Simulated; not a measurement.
# P2Mg4N5, RPBE: a self-consistent calculation at fixed positions

Program: an electronic-structure code (development build), plane waves with its own PAW datasets. The cell is a crystal's, with a point defect. It was generated, and needn't be a real material.

## Input

Lengths are in Å, energies in eV and positions fractional. Keys for the starting density, mixing and convergence are left out.

```yaml
crystal:
  lattice:
    - [5.021748, 2.946622, 0.026535]
    - [4.803986, -2.56949, 0.019124]
    - [-0.022191, -0.006238, -4.829387]
  atoms:
    - { symbol: P, position: [0.370732, 0.610149, 0.984996] }
    - { symbol: P, position: [0.636102, 0.368378, 0.511611] }
    - { symbol: Mg, position: [0.96902, 0.351826, 0.064614] }
    - { symbol: Mg, position: [0.00804, 0.64616, 0.55686] }
    - { symbol: Mg, position: [0.661825, 0.996715, 0.048022] }
    - { symbol: Mg, position: [0.402599, 0.927897, 0.591612] }
    - { symbol: "N", position: [0.289779, 0.701696, 0.607299] }
    - { symbol: "N", position: [0.657562, 0.297611, 0.14639] }
    - { symbol: "N", position: [0.903003, 0.420978, 0.615758] }
    - { symbol: "N", position: [0.620708, 0.100592, 0.618307] }
    - { symbol: "N", position: [0.365147, 0.949172, 0.102639] }
kpoints:
  mp_grid: { grid: [4, 4, 4], shift: [0.0, 0.5, 0.0] }
magnetization:
  spin_polarized: false
scf:
  occupations: { method: methfessel_paxton, width: 0.1206 }
  lower_state_search: "off"
hamiltonian:
  pseudopotentials: { kind: paw }
  xc: rpbe
total_charge: 1
basis:
  ecutwfc: 420
```

## Result

- Free energy: -11160.3597 eV per cell, -1014.5782 eV per atom (its zero depends on the PAW datasets)
- Energy extrapolated to zero smearing: -11160.3597 eV per cell
- Valence electrons: 74
- k-points at the start of the run: 32
- Spin: not polarised

Electrons near each atom are the smooth valence density's integral over a sphere (radii in Å: P 1.39, Mg 1.40, N 1.02). The spheres may overlap, only waves up to 11 Å⁻¹ are summed, and the values aren't ionic charges.

| Atom | Electrons |
|---|---|
| P 1 | 5.15 |
| P 2 | 6.41 |
| Mg 3 | 9.17 |
| Mg 4 | 10.39 |
| Mg 5 | 10.28 |
| Mg 6 | 10.23 |
| N 7 | 5.13 |
| N 8 | 5.21 |
| N 9 | 5.03 |
| N 10 | 5.16 |
| N 11 | 4.84 |

Long-wave Fourier components of the smooth valence density, as its integral over the cell times exp(-iG·r), in electrons:

| h k l | d, Å | Re | Im |
|---|---|---|---|
| 1 0 0 | 4.967 | -5.12 | 5.19 |
| 1 1 0 | 4.902 | -6.63 | -2.88 |
| 0 0 1 | 4.829 | -2.97 | 4.83 |
| 0 1 0 | 4.647 | 2.77 | 0.16 |
| 1 0 -1 | 3.474 | -6.63 | 6.97 |
| 1 1 -1 | 3.456 | 1.19 | -0.71 |
| 1 0 1 | 3.451 | 2.92 | 7.37 |
| 1 1 1 | 3.425 | -1.03 | -4.62 |
| 0 1 -1 | 3.353 | 12.6 | -11.2 |
| 0 1 1 | 3.344 | -3.10 | -12.7 |
| 2 1 0 | 2.911 | -16.8 | -4.69 |
| 1 -1 0 | 2.752 | -34.3 | 1.90 |
| 1 2 0 | 2.719 | -11.5 | 0.85 |
| 2 1 -1 | 2.503 | 0.10 | -15.0 |

This state isn't known to be the ground state.
